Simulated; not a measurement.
# O3Zr3N3, PBE: a self-consistent calculation at fixed positions

Program: an electronic-structure code (development build), plane waves with its own PAW datasets. The cell is a known structure type with other elements put in, at an estimated volume. It was generated, and needn't be a real material.

## Input

Lengths are in Å, energies in eV and positions fractional. Keys for the starting density, mixing and convergence are left out.

```yaml
crystal:
  lattice:
    - [7.43136, 0.0, 0.0]
    - [-3.71568, 6.435751, 0.0]
    - [0.0, 0.0, 4.107072]
  atoms:
    - { symbol: O, position: [0.0, 0.0, 0.5] }
    - { symbol: Zr, position: [0.0, 0.0, 0.0] }
    - { symbol: O, position: [0.3333, 0.6667, 0.5] }
    - { symbol: O, position: [0.6666, 0.3333, 0.5] }
    - { symbol: Zr, position: [0.3333, 0.6667, 0.0] }
    - { symbol: Zr, position: [0.6666, 0.3333, 0.0] }
    - { symbol: "N", position: [0.5, 0.0, 0.0] }
    - { symbol: "N", position: [0.5, 0.5, 0.0] }
    - { symbol: "N", position: [0.0, 0.5, 0.0] }
kpoints:
  mp_grid: { grid: [3, 3, 5], shift: [0.0, 0.0, 0.5] }
magnetization:
  spin_polarized: false
scf:
  occupations: { method: fermi_dirac, width: 0.0321 }
  lower_state_search: "off"
hamiltonian:
  pseudopotentials: { kind: paw }
  xc: pbe
basis:
  ecutwfc: 420
```

## Result

- Free energy: -15404.7355 eV per cell, -1711.6373 eV per atom (its zero depends on the PAW datasets)
- Energy extrapolated to zero smearing: -15404.7252 eV per cell
- Valence electrons: 69
- k-points at the start of the run: 12
- Spin: not polarised

Electrons near each atom are the smooth valence density's integral over a sphere (radii in Å: O 0.95, Zr 1.40, N 1.02). The spheres may overlap, only waves up to 11 Å⁻¹ are summed, and the values aren't ionic charges.

| Atom | Electrons |
|---|---|
| O 1 | 5.65 |
| Zr 2 | 9.74 |
| O 3 | 5.60 |
| O 4 | 5.60 |
| Zr 5 | 10.37 |
| Zr 6 | 10.37 |
| N 7 | 4.58 |
| N 8 | 4.58 |
| N 9 | 4.58 |

Long-wave Fourier components of the smooth valence density, as its integral over the cell times exp(-iG·r), in electrons:

| h k l | d, Å | Re | Im |
|---|---|---|---|
| 0 1 0 | 6.436 | -5.02 | 0.00 |
| 1 0 0 | 6.436 | -5.03 | 0.00 |
| 1 -1 0 | 6.436 | -5.03 | 0.00 |
| 0 0 1 | 4.107 | 19.6 | 0.00 |
| 1 1 0 | 3.716 | 32.6 | 0.01 |
| 1 -2 0 | 3.716 | 32.6 | 0.01 |
| 2 -1 0 | 3.716 | 32.6 | 0.02 |
| 0 1 1 | 3.462 | -4.06 | 0.00 |
| 0 1 -1 | 3.462 | -4.06 | 0.00 |
| 1 0 1 | 3.462 | -4.06 | 0.00 |
| 1 0 -1 | 3.462 | -4.06 | 0.00 |
| 1 -1 1 | 3.462 | -4.06 | 0.00 |
| 1 -1 -1 | 3.462 | -4.06 | 0.00 |
| 0 2 0 | 3.218 | 10.8 | 0.00 |

This state isn't known to be the ground state.
